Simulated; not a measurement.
# SnCs2Ru6, r2SCAN: a self-consistent calculation at fixed positions

Program: an electronic-structure code (development build), plane waves with its own PAW datasets. The cell is a known structure type with other elements put in, at an estimated volume. It was generated, and needn't be a real material.

## Input

Lengths are in Å, energies in eV and positions fractional. Keys for the starting density, mixing and convergence are left out.

```yaml
crystal:
  lattice:
    - [0.0, 4.635277, 4.635277]
    - [4.635277, 0.0, 4.635277]
    - [4.635277, 4.635277, 0.0]
  atoms:
    - { symbol: Sn, position: [0.0, 0.0, 0.0] }
    - { symbol: Cs, position: [0.25, 0.25, 0.25] }
    - { symbol: Cs, position: [0.75, 0.75, 0.75] }
    - { symbol: Ru, position: [0.755, 0.245, 0.245] }
    - { symbol: Ru, position: [0.245, 0.755, 0.245] }
    - { symbol: Ru, position: [0.245, 0.755, 0.755] }
    - { symbol: Ru, position: [0.755, 0.245, 0.755] }
    - { symbol: Ru, position: [0.245, 0.245, 0.755] }
    - { symbol: Ru, position: [0.755, 0.755, 0.245] }
kpoints:
  mp_grid: { grid: [4, 4, 4], shift: [0.0, 0.0, 0.0] }
magnetization:
  spin_polarized: false
scf:
  occupations: { method: fermi_dirac }
  lower_state_search: "off"
hamiltonian:
  pseudopotentials: { kind: paw }
  xc: r2scan
basis:
  ecutwfc: 500
```

## Result

- Free energy: -52731.8060 eV per cell, -5859.0896 eV per atom (its zero depends on the PAW datasets)
- Energy extrapolated to zero smearing: -52731.4530 eV per cell
- Valence electrons: 128
- k-points at the start of the run: 8
- Spin: not polarised

Electrons near each atom are the smooth valence density's integral over a sphere (radii in Å: Sn 1.40, Cs 1.40, Ru 1.40). The spheres may overlap, only waves up to 11 Å⁻¹ are summed, and the values aren't ionic charges.

| Atom | Electrons |
|---|---|
| Sn 1 | 14.04 |
| Cs 2 | 6.76 |
| Cs 3 | 6.76 |
| Ru 4 | 15.01 |
| Ru 5 | 15.01 |
| Ru 6 | 15.01 |
| Ru 7 | 15.01 |
| Ru 8 | 15.01 |
| Ru 9 | 15.01 |

Long-wave Fourier components of the smooth valence density, as its integral over the cell times exp(-iG·r), in electrons:

| h k l | d, Å | Re | Im |
|---|---|---|---|
| 0 0 1 | 5.352 | 14.1 | 0.00 |
| 0 1 0 | 5.352 | 14.1 | 0.00 |
| 1 0 0 | 5.352 | 14.1 | 0.00 |
| 1 1 1 | 5.352 | 14.1 | 0.00 |
| 0 1 1 | 4.635 | 25.6 | 0.00 |
| 1 0 1 | 4.635 | 25.6 | 0.00 |
| 1 1 0 | 4.635 | 25.6 | 0.00 |
| 0 1 -1 | 3.278 | -4.91 | 0.00 |
| 1 0 -1 | 3.278 | -4.91 | 0.00 |
| 1 1 2 | 3.278 | -4.91 | 0.00 |
| 1 2 1 | 3.278 | -4.91 | 0.00 |
| 1 -1 0 | 3.278 | -4.91 | 0.00 |
| 2 1 1 | 3.278 | -4.91 | 0.00 |
| 0 1 2 | 2.795 | 6.95 | 0.00 |

This state isn't known to be the ground state.
